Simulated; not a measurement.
# BiCsF6, PBE: a self-consistent calculation at fixed positions

Program: an electronic-structure code (development build), plane waves with its own PAW datasets. The cell is a known structure type with other elements put in, then strained and with its atoms displaced. It was generated, and needn't be a real material.

## Input

Lengths are in Å, energies in eV and positions fractional. Keys for the starting density, mixing and convergence are left out.

```yaml
crystal:
  lattice:
    - [4.010423, 2.256181, 2.684608]
    - [-4.058995, 2.321265, 2.700732]
    - [0.032078, -4.592798, 2.705659]
  atoms:
    - { symbol: Bi, position: [0.02053, 0.986753, 0.01326] }
    - { symbol: Cs, position: [0.504205, 0.521117, 0.525002] }
    - { symbol: F, position: [0.721321, 0.807455, 0.117768] }
    - { symbol: F, position: [0.111509, 0.739955, 0.805674] }
    - { symbol: F, position: [0.790967, 0.111865, 0.688934] }
    - { symbol: F, position: [0.264787, 0.221268, 0.897251] }
    - { symbol: F, position: [0.866151, 0.284563, 0.182613] }
    - { symbol: F, position: [0.211776, 0.904754, 0.308946] }
kpoints:
  mp_grid: { grid: [4, 4, 4], shift: [0.0, 0.0, 0.0] }
magnetization:
  spin_polarized: false
scf:
  occupations: { method: fermi_dirac }
  lower_state_search: "off"
hamiltonian:
  pseudopotentials: { kind: paw }
  xc: pbe
basis:
  ecutwfc: 420
```

## Result

- Free energy: -22916.6603 eV per cell, -2864.5825 eV per atom (its zero depends on the PAW datasets)
- Energy extrapolated to zero smearing: -22916.6603 eV per cell
- Valence electrons: 66
- k-points at the start of the run: 36
- Spin: not polarised

Electrons near each atom are the smooth valence density's integral over a sphere (radii in Å: Bi 1.40, Cs 1.40, F 0.96). The spheres may overlap, only waves up to 11 Å⁻¹ are summed, and the values aren't ionic charges.

| Atom | Electrons |
|---|---|
| Bi 1 | 13.91 |
| Cs 2 | 6.69 |
| F 3 | 6.73 |
| F 4 | 6.84 |
| F 5 | 6.64 |
| F 6 | 6.75 |
| F 7 | 6.67 |
| F 8 | 6.74 |

Long-wave Fourier components of the smooth valence density, as the integral over the cell of the density times exp(-iG·r), in electrons:

| h k l | d, Å | Re | Im |
|---|---|---|---|
| 0 1 0 | 5.302 | 17.5 | 0.88 |
| 0 0 1 | 5.252 | 15.5 | -0.30 |
| 1 0 0 | 5.241 | 16.1 | -0.58 |
| 1 -1 0 | 4.034 | 11.0 | -1.55 |
| 0 1 -1 | 4.016 | 9.24 | 1.27 |
| 1 0 -1 | 3.960 | 10.6 | -0.93 |
| 1 0 1 | 3.502 | 17.7 | -1.46 |
| 0 1 1 | 3.500 | 14.0 | -2.11 |
| 1 1 0 | 3.482 | 17.2 | -1.08 |
| 1 -1 1 | 3.215 | 10.2 | -1.15 |
| 1 -1 -1 | 3.184 | 11.4 | -1.70 |
| 1 1 -1 | 3.162 | 9.37 | -0.41 |
| 1 1 1 | 2.697 | -16.5 | 0.81 |
| 0 2 0 | 2.651 | -6.65 | 3.30 |

This state isn't known to be the ground state.
